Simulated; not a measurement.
# NCOH3, r2SCANh: a self-consistent calculation at fixed positions

Program: an electronic-structure code (development build), plane waves with its own PAW datasets. The system is an isolated atom, molecule or cluster in a periodic box.

## Input

Lengths are in Å, energies in eV and positions fractional. Keys for the starting density, mixing and convergence are left out.

```yaml
crystal:
  lattice:
    - [11.07168, 0.0, 0.0]
    - [0.0, 10.606869, 0.0]
    - [0.0, 0.0, 11.943476]
  atoms:
    - { symbol: "N", position: [0.493981934, 0.548425914, 0.418805971] }
    - { symbol: C, position: [0.509998055, 0.46700374, 0.494568076] }
    - { symbol: O, position: [0.40738929, 0.421372447, 0.557316412] }
    - { symbol: H, position: [0.566585259, 0.578627553, 0.374216212] }
    - { symbol: H, position: [0.596317569, 0.431781066, 0.513586691] }
    - { symbol: H, position: [0.403682431, 0.467482789, 0.625783788] }
kpoints:
  mp_grid: { grid: [1, 1, 1], shift: [0, 0, 0] }
magnetization:
  spin_polarized: false
scf:
  occupations: { method: gaussian, width: 0.0216 }
hamiltonian:
  pseudopotentials: { kind: paw }
  xc: r2scanh
basis:
  ecutwfc: 500
```

## Result

- Free energy: -1251.2125 eV per cell, -208.5354 eV per atom (its zero depends on the PAW datasets)
- Valence electrons: 18
- k-points at the start of the run: 1
- Spin: not polarised

Electrons near each atom are the smooth valence density's integral over a sphere (radii in Å: N 1.02, C 1.06, O 0.95, H 0.66). The spheres may overlap, only waves up to 11 Å⁻¹ are summed, and the values aren't ionic charges.

| Atom | Electrons |
|---|---|
| N 1 | 5.43 |
| C 2 | 4.93 |
| O 3 | 5.96 |
| H 4 | 0.96 |
| H 5 | 0.93 |
| H 6 | 1.08 |

Long-wave Fourier components of the smooth valence density, as its integral over the cell times exp(-iG·r), in electrons:

| h k l | d, Å | Re | Im |
|---|---|---|---|
| 0 0 1 | 11.944 | -16.0 | -0.47 |
| 1 0 0 | 11.072 | -16.0 | -3.02 |
| 0 1 0 | 10.607 | -16.1 | -2.27 |
| 1 0 1 | 8.120 | 15.7 | 3.51 |
| 1 0 -1 | 8.120 | 12.7 | 1.85 |
| 0 1 1 | 7.931 | 16.4 | 2.82 |
| 0 1 -1 | 7.931 | 12.2 | 1.73 |
| 1 1 0 | 7.659 | 12.9 | 4.25 |
| 1 -1 0 | 7.659 | 15.8 | 0.89 |
| 1 1 1 | 6.447 | -14.6 | -5.40 |
| 1 1 -1 | 6.447 | -8.31 | -2.60 |
| 1 -1 1 | 6.447 | -13.5 | -0.86 |
| 1 -1 -1 | 6.447 | -14.6 | -0.24 |
| 0 0 2 | 5.972 | 11.0 | 0.39 |

This state isn't known to be the ground state.
